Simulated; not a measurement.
# Pd8Cl16, PBE: a self-consistent calculation at fixed positions

Program: an electronic-structure code (development build), plane waves with its own PAW datasets. The cell is strained, with displaced atoms. It was generated, and needn't be a real material.

## Input

Lengths are in Å, energies in eV and positions fractional. Keys for the starting density, mixing and convergence are left out.

```yaml
crystal:
  lattice:
    - [7.62699, 0.170371, -0.079875]
    - [0.149355, 6.542404, -0.13765]
    - [3.772867, 3.129718, 11.11558]
  atoms:
    - { symbol: Pd, position: [0.055944, 0.264428, 0.998343] }
    - { symbol: Pd, position: [0.999112, 0.747956, 0.988494] }
    - { symbol: Pd, position: [0.483784, 0.76225, 0.982369] }
    - { symbol: Pd, position: [0.5058, 0.266948, 0.992498] }
    - { symbol: Pd, position: [0.01148, 0.26999, 0.464604] }
    - { symbol: Pd, position: [0.990002, 0.733733, 0.499142] }
    - { symbol: Pd, position: [0.528295, 0.754186, 0.485227] }
    - { symbol: Pd, position: [0.507715, 0.2338, 0.504423] }
    - { symbol: Cl, position: [0.962528, 0.458037, 0.12666] }
    - { symbol: Cl, position: [0.002579, 0.934312, 0.129239] }
    - { symbol: Cl, position: [0.461623, 0.910157, 0.151968] }
    - { symbol: Cl, position: [0.542343, 0.42408, 0.149732] }
    - { symbol: Cl, position: [0.347869, 0.459362, 0.619022] }
    - { symbol: Cl, position: [0.324863, 0.939686, 0.612411] }
    - { symbol: Cl, position: [0.905512, 0.979977, 0.62422] }
    - { symbol: Cl, position: [0.820228, 0.404026, 0.648896] }
    - { symbol: Cl, position: [0.211265, 0.579058, 0.365826] }
    - { symbol: Cl, position: [0.156337, 0.047451, 0.373302] }
    - { symbol: Cl, position: [0.675304, 0.065288, 0.339111] }
    - { symbol: Cl, position: [0.656204, 0.562143, 0.371085] }
    - { symbol: Cl, position: [0.509613, 0.518189, 0.880543] }
    - { symbol: Cl, position: [0.474654, 0.076155, 0.861221] }
    - { symbol: Cl, position: [0.969918, 0.059857, 0.866628] }
    - { symbol: Cl, position: [0.973066, 0.52837, 0.852678] }
kpoints:
  mp_grid: { grid: [3, 3, 2], shift: [0.5, 0.0, 0.5] }
magnetization:
  spin_polarized: false
scf:
  occupations: { method: fermi_dirac }
  lower_state_search: "off"
hamiltonian:
  pseudopotentials: { kind: paw }
  xc: pbe
basis:
  ecutwfc: 420
```

## Result

- Free energy: -73058.9082 eV per cell, -3044.1212 eV per atom (its zero depends on the PAW datasets)
- Energy extrapolated to zero smearing: -73058.8459 eV per cell
- Valence electrons: 256
- k-points at the start of the run: 9
- Spin: not polarised

Electrons near each atom are the smooth valence density's integral over a sphere (radii in Å: Pd 1.40, Cl 1.28). The spheres may overlap, only waves up to 11 Å⁻¹ are summed, and the values aren't ionic charges.

| Atom | Electrons |
|---|---|
| Pd 1 | 17.36 |
| Pd 2 | 17.45 |
| Pd 3 | 17.31 |
| Pd 4 | 17.84 |
| Pd 5 | 17.39 |
| Pd 6 | 17.16 |
| Pd 7 | 17.51 |
| Pd 8 | 17.23 |
| Cl 9 | 6.43 |
| Cl 10 | 6.23 |
| Cl 11 | 6.15 |
| Cl 12 | 6.11 |
| Cl 13 | 6.21 |
| Cl 14 | 6.25 |
| Cl 15 | 6.21 |
| Cl 16 | 6.12 |
| Cl 17 | 6.21 |
| Cl 18 | 6.34 |
| Cl 19 | 6.16 |
| Cl 20 | 6.38 |
| Cl 21 | 7.01 |
| Cl 22 | 6.29 |
| Cl 23 | 6.22 |
| Cl 24 | 6.18 |

Long-wave Fourier components of the smooth valence density, as its integral over the cell times exp(-iG·r), in electrons:

| h k l | d, Å | Re | Im |
|---|---|---|---|
| 0 0 1 | 11.216 | -0.91 | -2.68 |
| 1 0 0 | 7.258 | -0.48 | -2.00 |
| 1 0 1 | 7.173 | 0.41 | -4.44 |
| 0 1 0 | 6.342 | -4.03 | -2.61 |
| 0 1 1 | 6.206 | -0.41 | -2.48 |
| 0 0 2 | 5.608 | 112 | 16.2 |
| 1 0 -1 | 5.389 | -0.22 | -5.06 |
| 1 0 2 | 5.286 | -0.55 | -7.68 |
| 1 1 1 | 5.073 | -4.67 | 1.02 |
| 0 1 -1 | 5.022 | -4.38 | -0.98 |
| 1 -1 0 | 4.854 | 0.69 | -5.86 |
| 0 1 2 | 4.824 | -3.34 | 0.89 |
| 1 1 0 | 4.701 | -1.74 | -3.56 |
| 1 1 2 | 4.547 | -6.11 | -2.93 |

This state isn't known to be the ground state.
